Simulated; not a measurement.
# CuO2Ca2Cl2Ga2Y2H, r2SCAN: a self-consistent calculation at fixed positions

Program: an electronic-structure code (development build), plane waves with its own PAW datasets. The cell is a stack of two films. It was generated, and needn't be a real material.

## Input

Lengths are in Å, energies in eV and positions fractional. Keys for the starting density, mixing and convergence are left out.

```yaml
crystal:
  lattice:
    - [3.877067, 0.023886, -0.024499]
    - [-1.984551, -7.261262, -0.092813]
    - [-0.046847, 0.104279, 7.619163]
  atoms:
    - { symbol: Cu, position: [0.895246, 0.569927, 0.350904] }
    - { symbol: O, position: [0.881761, 0.538989, 0.100525] }
    - { symbol: O, position: [0.366828, 0.589089, 0.374482] }
    - { symbol: Ca, position: [0.44668, 0.716552, 0.053151] }
    - { symbol: Ca, position: [0.250214, 0.321322, 0.173152] }
    - { symbol: Cl, position: [0.682688, 0.216228, 0.434533] }
    - { symbol: Cl, position: [0.085074, 0.922996, 0.263912] }
    - { symbol: Ga, position: [0.857858, 0.44193, 0.849833] }
    - { symbol: Ga, position: [0.247865, 0.177131, 0.904924] }
    - { symbol: "Y", position: [0.667684, 0.149016, 0.706407] }
    - { symbol: "Y", position: [0.959659, 0.699551, 0.656716] }
    - { symbol: H, position: [0.556483, 0.834948, 0.879868] }
kpoints:
  mp_grid: { grid: [5, 3, 3], shift: [0.0, 0.5, 0.0] }
magnetization:
  spin_polarized: false
scf:
  occupations: { method: gaussian, width: 0.0112 }
  lower_state_search: "off"
hamiltonian:
  pseudopotentials: { kind: paw }
  xc: r2scan
basis:
  ecutwfc: 500
```

## Result

- Free energy: -28895.8458 eV per cell, -2407.9871 eV per atom (its zero depends on the PAW datasets)
- Energy extrapolated to zero smearing: -28895.8458 eV per cell
- Valence electrons: 114
- k-points at the start of the run: 23
- Spin: not polarised

Electrons near each atom are the smooth valence density's integral over a sphere (radii in Å: Cu 1.40, O 0.95, Ca 1.40, Cl 1.28, Ga 1.40, Y 1.40, H 0.66). The spheres may overlap, only waves up to 11 Å⁻¹ are summed, and the values aren't ionic charges.

| Atom | Electrons |
|---|---|
| Cu 1 | 19.31 |
| O 2 | 5.74 |
| O 3 | 5.67 |
| Ca 4 | 8.76 |
| Ca 5 | 8.64 |
| Cl 6 | 6.50 |
| Cl 7 | 6.26 |
| Ga 8 | 12.65 |
| Ga 9 | 12.54 |
| Y 10 | 9.62 |
| Y 11 | 8.95 |
| H 12 | 0.71 |

Long-wave Fourier components of the smooth valence density, as its integral over the cell times exp(-iG·r), in electrons:

| h k l | d, Å | Re | Im |
|---|---|---|---|
| 0 0 1 | 7.616 | 6.13 | -7.18 |
| 0 1 0 | 7.247 | -28.3 | -3.44 |
| 0 1 -1 | 5.326 | -12.1 | -23.6 |
| 0 1 1 | 5.177 | 16.0 | 4.93 |
| 0 0 2 | 3.808 | -11.1 | 20.8 |
| 1 -1 0 | 3.757 | -12.8 | -23.2 |
| 1 0 0 | 3.733 | 17.4 | 7.68 |
| 0 2 0 | 3.623 | -0.81 | -25.1 |
| 0 1 -2 | 3.411 | -5.18 | 14.4 |
| 1 0 -1 | 3.378 | 1.36 | -10.0 |
| 1 -1 -1 | 3.376 | 10.0 | 13.6 |
| 1 -1 1 | 3.363 | 11.3 | 0.23 |
| 0 1 2 | 3.333 | 9.76 | -11.4 |
| 1 0 1 | 3.326 | -12.3 | -17.8 |

This state isn't known to be the ground state.
